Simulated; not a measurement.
# I6Ga2, a composed functional: a self-consistent calculation at fixed positions

Program: an electronic-structure code (development build), plane waves with its own PAW datasets. The cell is a known structure type with other elements put in, at an estimated volume. It was generated, and needn't be a real material.

## Input

Lengths are in Å, energies in eV and positions fractional. Keys for the starting density, mixing and convergence are left out.

```yaml
crystal:
  lattice:
    - [3.698454, 6.378213, 0.0]
    - [3.698454, -6.378213, 0.0]
    - [2.654755, 0.0, -7.939764]
  atoms:
    - { symbol: I, position: [0.7416, 0.7416, 0.7428] }
    - { symbol: I, position: [0.2584, 0.2584, 0.2572] }
    - { symbol: I, position: [0.42083, 0.10837, 0.7701] }
    - { symbol: I, position: [0.89163, 0.57917, 0.2299] }
    - { symbol: I, position: [0.57917, 0.89163, 0.2299] }
    - { symbol: I, position: [0.10837, 0.42083, 0.7701] }
    - { symbol: Ga, position: [0.4523, 0.4523, 0.6622] }
    - { symbol: Ga, position: [0.5477, 0.5477, 0.3378] }
kpoints:
  mp_grid: { grid: [2, 2, 1], shift: [0, 0, 0] }
magnetization:
  spin_polarized: false
scf:
  occupations: { method: gaussian, width: 0.065 }
hamiltonian:
  pseudopotentials: { kind: paw }
  xc: { preset: r2scan0, exx: 0.295 }
basis:
  ecutwfc: 500
```

## Result

The hybrid ran on the mesh above. Its free energy and density were then corrected to a 3×3×3 mesh, by adding the change that an r2SCAN run showed between the two meshes.

- Free energy: -52749.3239 eV per cell, -6593.6655 eV per atom (its zero depends on the PAW datasets)
- Valence electrons: 128
- k-points at the start of the run: 3
- Spin: not polarised

Electrons near each atom are the smooth valence density's integral over a sphere (radii in Å: I 1.40, Ga 1.40). The spheres may overlap, only waves up to 11 Å⁻¹ are summed, and the values aren't ionic charges.

| Atom | Electrons |
|---|---|
| I 1 | 15.10 |
| I 2 | 15.10 |
| I 3 | 15.12 |
| I 4 | 15.12 |
| I 5 | 15.12 |
| I 6 | 15.12 |
| Ga 7 | 12.23 |
| Ga 8 | 12.23 |

Long-wave Fourier components of the smooth valence density, as its integral over the cell times exp(-iG·r), in electrons:

| h k l | d, Å | Re | Im |
|---|---|---|---|
| 0 0 1 | 7.940 | -6.24 | 0.00 |
| 1 -1 0 | 6.378 | 30.2 | 0.00 |
| 0 1 0 | 6.147 | -26.5 | 0.00 |
| 1 0 0 | 6.147 | -26.5 | 0.00 |
| 0 1 1 | 5.685 | 19.5 | 0.00 |
| 1 0 1 | 5.685 | 19.5 | 0.00 |
| 1 -1 1 | 4.973 | -15.1 | 0.00 |
| 1 -1 -1 | 4.973 | -15.1 | 0.00 |
| 0 1 -1 | 4.315 | 2.13 | 0.00 |
| 1 0 -1 | 4.315 | 2.13 | 0.00 |
| 0 0 2 | 3.970 | -81.8 | 0.00 |
| 0 1 2 | 3.859 | 16.2 | 0.00 |
| 1 0 2 | 3.859 | 16.2 | 0.00 |
| 1 1 1 | 3.667 | -28.7 | 0.00 |

This state isn't known to be the ground state.
